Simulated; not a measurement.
# Sn12Nd, a composed functional: a self-consistent calculation at fixed positions

Program: an electronic-structure code (development build), plane waves with its own PAW datasets. The system is an isolated atom, molecule or cluster in a periodic box.

## Input

Lengths are in Å, energies in eV and positions fractional. Keys for the starting density, mixing and convergence are left out.

```yaml
crystal:
  lattice:
    - [12.901684, 0.0, 0.0]
    - [0.0, 12.901684, 0.0]
    - [0.0, 0.0, 12.901684]
  atoms:
    - { symbol: Sn, position: [0.320166593, 0.320166593, 0.5] }
    - { symbol: Sn, position: [0.320166593, 0.5, 0.320166593] }
    - { symbol: Sn, position: [0.320166593, 0.5, 0.679833407] }
    - { symbol: Sn, position: [0.320166593, 0.679833407, 0.5] }
    - { symbol: Sn, position: [0.5, 0.320166593, 0.320166593] }
    - { symbol: Sn, position: [0.5, 0.320166593, 0.679833407] }
    - { symbol: Sn, position: [0.679833407, 0.320166593, 0.5] }
    - { symbol: Sn, position: [0.5, 0.679833407, 0.320166593] }
    - { symbol: Sn, position: [0.679833407, 0.5, 0.320166593] }
    - { symbol: Nd, position: [0.5, 0.5, 0.5] }
    - { symbol: Sn, position: [0.5, 0.679833407, 0.679833407] }
    - { symbol: Sn, position: [0.679833407, 0.5, 0.679833407] }
    - { symbol: Sn, position: [0.679833407, 0.679833407, 0.5] }
kpoints:
  mp_grid: { grid: [1, 1, 1], shift: [0.0, 0.0, 0.0] }
magnetization:
  spin_polarized: false
scf:
  occupations: { method: fermi_dirac, width: 0.0243 }
  lower_state_search: "off"
hamiltonian:
  pseudopotentials: { kind: paw }
  xc: { exchange: { rpw86: 0.75, slater: 0.25 }, correlation: pbe }
basis:
  ecutwfc: 420
```

## Result

- Free energy: -79431.4003 eV per cell, -6110.1077 eV per atom (its zero depends on the PAW datasets)
- Energy extrapolated to zero smearing: -79431.3258 eV per cell
- Valence electrons: 182
- k-points at the start of the run: 1
- Spin: not polarised

Electrons near each atom are the smooth valence density's integral over a sphere (radii in Å: Sn 1.40, Nd 1.40). The spheres may overlap, only waves up to 11 Å⁻¹ are summed, and the values aren't ionic charges.

| Atom | Electrons |
|---|---|
| Sn 1 | 12.09 |
| Sn 2 | 12.09 |
| Sn 3 | 12.09 |
| Sn 4 | 12.09 |
| Sn 5 | 12.09 |
| Sn 6 | 12.09 |
| Sn 7 | 12.09 |
| Sn 8 | 12.09 |
| Sn 9 | 12.09 |
| Nd 10 | 11.58 |
| Sn 11 | 12.09 |
| Sn 12 | 12.09 |
| Sn 13 | 12.09 |

Long-wave Fourier components of the smooth valence density, as its integral over the cell times exp(-iG·r), in electrons:

| h k l | d, Å | Re | Im |
|---|---|---|---|
| 0 0 1 | 12.902 | -113 | 0.00 |
| 0 1 0 | 12.902 | -113 | 0.00 |
| 1 0 0 | 12.902 | -113 | 0.00 |
| 0 1 1 | 9.123 | 66.5 | 0.00 |
| 0 1 -1 | 9.123 | 66.5 | 0.00 |
| 1 0 1 | 9.123 | 66.5 | 0.00 |
| 1 0 -1 | 9.123 | 66.5 | 0.00 |
| 1 1 0 | 9.123 | 66.5 | 0.00 |
| 1 -1 0 | 9.123 | 66.5 | 0.00 |
| 1 1 1 | 7.449 | -39.6 | 0.00 |
| 1 1 -1 | 7.449 | -39.6 | 0.00 |
| 1 -1 1 | 7.449 | -39.6 | 0.00 |
| 1 -1 -1 | 7.449 | -39.6 | 0.00 |
| 0 0 2 | 6.451 | -1.50 | 0.00 |

This state isn't known to be the ground state.
